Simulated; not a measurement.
# O4Na4Cu4, PBE +U: a self-consistent calculation at fixed positions

Program: an electronic-structure code (development build), plane waves with its own PAW datasets. The cell matches entry 1527531 of the Crystallography Open Database, at 0.968 times its volume per atom.

## Input

Lengths are in Å, energies in eV and positions fractional. Keys for the starting density, mixing and convergence are left out.

```yaml
crystal:
  lattice:
    - [-4.38761549, 4.38761549, 2.31005235]
    - [4.38761549, -4.38761549, 2.31005235]
    - [4.38761549, 4.38761549, -2.31005235]
  atoms:
    - { symbol: O, position: [0.75, 0.93, 0.18] }
    - { symbol: O, position: [0.07, 0.25, 0.82] }
    - { symbol: O, position: [0.75, 0.57, 0.82] }
    - { symbol: O, position: [0.43, 0.25, 0.18] }
    - { symbol: Na, position: [0.25, 0.43, 0.18] }
    - { symbol: Na, position: [0.57, 0.75, 0.82] }
    - { symbol: Na, position: [0.25, 0.07, 0.82] }
    - { symbol: Na, position: [0.93, 0.75, 0.18] }
    - { symbol: Cu, position: [0.897, 0.1, 0.497] }
    - { symbol: Cu, position: [0.9, 0.397, 0.797] }
    - { symbol: Cu, position: [0.603, 0.4, 0.503] }
    - { symbol: Cu, position: [0.6, 0.103, 0.203] }
kpoints:
  mp_grid: { grid: [5, 5, 3], shift: [0.0, 0.0, 0.0] }
magnetization:
  spin_polarized: true
scf:
  occupations: { method: methfessel_paxton, width: 0.0248 }
hamiltonian:
  pseudopotentials: { kind: paw }
  xc: pbe
  hubbard:
    projectors: all-electron-ortho-atomic
    sites: [{ species: Cu, l: d, u_eff: 5.71 }]
basis:
  ecutwfc: 420
```

## Result

- Free energy: -34713.9279 eV per cell, -2892.8273 eV per atom (its zero depends on the PAW datasets)
- Energy extrapolated to zero smearing: -34713.9279 eV per cell
- Valence electrons: 136
- k-points at the start of the run: 38
- Spin: collinear, with every site's spin moment under 0.01 μB

Electrons near each atom are the smooth valence density's integral over a sphere (radii in Å: O 0.95, Na 1.40, Cu 1.40). The spheres may overlap, only waves up to 11 Å⁻¹ are summed, and the values aren't ionic charges.

| Atom | Electrons |
|---|---|
| O 1 | 5.60 |
| O 2 | 5.60 |
| O 3 | 5.60 |
| O 4 | 5.60 |
| Na 5 | 8.57 |
| Na 6 | 8.57 |
| Na 7 | 8.57 |
| Na 8 | 8.57 |
| Cu 9 | 18.63 |
| Cu 10 | 18.63 |
| Cu 11 | 18.63 |
| Cu 12 | 18.63 |

Long-wave Fourier components of the smooth valence density, as the integral over the cell of the density times exp(-iG·r), in electrons:

| h k l | d, Å | Re | Im |
|---|---|---|---|
| 0 0 1 | 6.205 | -1.27 | 0.00 |
| 1 -1 0 | 6.205 | -1.27 | 0.00 |
| 1 -1 1 | 4.388 | -9.80 | 0.00 |
| 1 -1 -1 | 4.388 | -9.80 | 0.00 |
| 0 1 0 | 4.088 | 0.00 | -36.4 |
| 0 1 -1 | 4.088 | 0.00 | 36.4 |
| 1 0 0 | 4.088 | 0.00 | 36.4 |
| 1 0 -1 | 4.088 | 0.00 | -36.4 |
| 0 0 2 | 3.103 | -24.0 | 0.00 |
| 2 -2 0 | 3.103 | -24.0 | 0.00 |
| 0 1 1 | 2.991 | 0.00 | -5.99 |
| 0 1 -2 | 2.991 | 0.00 | 4.85 |
| 1 0 1 | 2.991 | 0.00 | 4.85 |
| 1 0 -2 | 2.991 | 0.00 | -5.99 |

This state isn't known to be the ground state.
